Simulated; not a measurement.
# Sr2Br8Ce2, PBE: a self-consistent calculation at fixed positions

Program: an electronic-structure code (development build), plane waves with its own PAW datasets. The cell is a known structure type with other elements put in, at an estimated volume. It was generated, and needn't be a real material.

## Input

Lengths are in Å, energies in eV and positions fractional. Keys for the starting density, mixing and convergence are left out.

```yaml
crystal:
  lattice:
    - [-1.57326, 0.0, 7.90935]
    - [6.898154, 0.0, 0.0]
    - [2.662447, 6.929466, 3.954675]
  atoms:
    - { symbol: Sr, position: [0.86436, 0.61436, 0.27128] }
    - { symbol: Sr, position: [0.13564, 0.38564, 0.72872] }
    - { symbol: Br, position: [0.86651, 0.6339, 0.8729] }
    - { symbol: Br, position: [0.26059, 0.9932, 0.8729] }
    - { symbol: Br, position: [0.13349, 0.3661, 0.1271] }
    - { symbol: Br, position: [0.73941, 0.0068, 0.1271] }
    - { symbol: Ce, position: [0.50037, 0.75037, 0.99926] }
    - { symbol: Ce, position: [0.49963, 0.24963, 0.00074] }
    - { symbol: Br, position: [0.44454, 0.35385, 0.35298] }
    - { symbol: Br, position: [0.20248, 0.79317, 0.35298] }
    - { symbol: Br, position: [0.55546, 0.64615, 0.64702] }
    - { symbol: Br, position: [0.79752, 0.20683, 0.64702] }
kpoints:
  mp_grid: { grid: [3, 3, 3], shift: [0.0, 0.0, 0.5] }
magnetization:
  spin_polarized: false
scf:
  occupations: { method: cold, width: 0.0201 }
  lower_state_search: "off"
hamiltonian:
  pseudopotentials: { kind: paw }
  xc: pbe
basis:
  ecutwfc: 420
```

## Result

- Free energy: -42527.2999 eV per cell, -3543.9417 eV per atom (its zero depends on the PAW datasets)
- Energy extrapolated to zero smearing: -42527.2980 eV per cell
- Valence electrons: 100
- k-points at the start of the run: 10
- Spin: not polarised

Electrons near each atom are the smooth valence density's integral over a sphere (radii in Å: Sr 1.40, Br 1.40, Ce 1.40). The spheres may overlap, only waves up to 11 Å⁻¹ are summed, and the values aren't ionic charges.

| Atom | Electrons |
|---|---|
| Sr 1 | 7.95 |
| Sr 2 | 7.95 |
| Br 3 | 6.13 |
| Br 4 | 6.13 |
| Br 5 | 6.13 |
| Br 6 | 6.13 |
| Ce 7 | 9.38 |
| Ce 8 | 9.38 |
| Br 9 | 6.11 |
| Br 10 | 6.11 |
| Br 11 | 6.11 |
| Br 12 | 6.11 |

Long-wave Fourier components of the smooth valence density, as its integral over the cell times exp(-iG·r), in electrons:

| h k l | d, Å | Re | Im |
|---|---|---|---|
| 0 0 1 | 6.929 | 19.5 | 0.00 |
| 1 0 0 | 6.869 | -9.22 | 0.00 |
| 1 0 1 | 6.869 | -9.22 | 0.00 |
| 0 1 0 | 6.080 | -11.7 | 0.00 |
| 0 1 1 | 6.080 | 11.7 | 0.00 |
| 1 -1 1 | 4.412 | -7.57 | 0.00 |
| 1 -1 -1 | 4.412 | 7.57 | 0.00 |
| 1 0 2 | 3.989 | -9.35 | 0.00 |
| 1 0 -1 | 3.989 | -9.35 | 0.00 |
| 2 0 1 | 3.955 | 12.8 | 0.00 |
| 1 1 0 | 3.894 | -9.43 | 0.00 |
| 1 1 2 | 3.894 | 9.43 | 0.00 |
| 0 1 2 | 3.815 | -0.58 | 0.00 |
| 0 1 -1 | 3.815 | 0.58 | 0.00 |

This state isn't known to be the ground state.
